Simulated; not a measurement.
# Ho2O8P2Ni2, a composed functional: a self-consistent calculation at fixed positions

Program: an electronic-structure code (development build), plane waves with its own PAW datasets. The cell is a known structure type with other elements put in, at an estimated volume. It was generated, and needn't be a real material.

## Input

Lengths are in Å, energies in eV and positions fractional. Keys for the starting density, mixing and convergence are left out.

```yaml
crystal:
  lattice:
    - [2.815036, 4.269945, 0.0]
    - [2.815036, -4.269945, 0.0]
    - [0.0, 0.0, -6.435075]
  atoms:
    - { symbol: Ho, position: [0.675, 0.325, 0.75] }
    - { symbol: Ho, position: [0.325, 0.675, 0.25] }
    - { symbol: O, position: [0.246, 0.754, 0.956] }
    - { symbol: O, position: [0.754, 0.246, 0.456] }
    - { symbol: O, position: [0.754, 0.246, 0.044] }
    - { symbol: O, position: [0.246, 0.754, 0.544] }
    - { symbol: P, position: [0.3504, 0.6496, 0.75] }
    - { symbol: P, position: [0.6496, 0.3504, 0.25] }
    - { symbol: O, position: [0.693, 0.761, 0.75] }
    - { symbol: O, position: [0.307, 0.239, 0.25] }
    - { symbol: O, position: [0.761, 0.693, 0.25] }
    - { symbol: O, position: [0.239, 0.307, 0.75] }
    - { symbol: Ni, position: [0.0, 0.0, 0.0] }
    - { symbol: Ni, position: [0.0, 0.0, 0.5] }
kpoints:
  mp_grid: { grid: [4, 4, 3], shift: [0.5, 0.5, 0.5] }
magnetization:
  spin_polarized: false
scf:
  occupations: { method: fermi_dirac }
  lower_state_search: "off"
hamiltonian:
  pseudopotentials: { kind: paw }
  xc:
    exchange: { pbe: { weight: 1.0, kappa: 0.774, mu: 0.2368 } }
    correlation: pbesol
basis:
  ecutwfc: 420
```

## Result

- Free energy: -40487.5256 eV per cell, -2891.9661 eV per atom (its zero depends on the PAW datasets)
- Energy extrapolated to zero smearing: -40486.7230 eV per cell
- Valence electrons: 136
- k-points at the start of the run: 12
- Spin: not polarised

Electrons near each atom are the smooth valence density's integral over a sphere (radii in Å: Ho 1.40, O 0.95, P 1.39, Ni 1.38). The spheres may overlap, only waves up to 11 Å⁻¹ are summed, and the values aren't ionic charges.

| Atom | Electrons |
|---|---|
| Ho 1 | 19.60 |
| Ho 2 | 19.60 |
| O 3 | 5.93 |
| O 4 | 5.93 |
| O 5 | 5.93 |
| O 6 | 5.93 |
| P 7 | 8.57 |
| P 8 | 8.57 |
| O 9 | 5.85 |
| O 10 | 5.85 |
| O 11 | 5.85 |
| O 12 | 5.85 |
| Ni 13 | 17.48 |
| Ni 14 | 17.48 |

Long-wave Fourier components of the smooth valence density, as its integral over the cell times exp(-iG·r), in electrons:

| h k l | d, Å | Re | Im |
|---|---|---|---|
| 0 1 0 | 4.700 | 10.2 | 0.00 |
| 1 0 0 | 4.700 | 10.2 | 0.00 |
| 1 -1 0 | 4.270 | 8.24 | 0.00 |
| 0 1 1 | 3.796 | 18.0 | 0.00 |
| 0 1 -1 | 3.796 | -18.0 | 0.00 |
| 1 0 1 | 3.796 | -18.0 | 0.00 |
| 1 0 -1 | 3.796 | 18.0 | 0.00 |
| 1 -1 1 | 3.558 | 12.6 | 0.00 |
| 1 -1 -1 | 3.558 | -12.6 | 0.00 |
| 0 0 2 | 3.217 | -6.56 | 0.00 |
| 1 1 0 | 2.815 | 56.3 | 0.00 |
| 0 1 2 | 2.655 | 41.2 | 0.00 |
| 0 1 -2 | 2.655 | 41.2 | 0.00 |
| 1 0 2 | 2.655 | 41.2 | 0.00 |

This state isn't known to be the ground state.
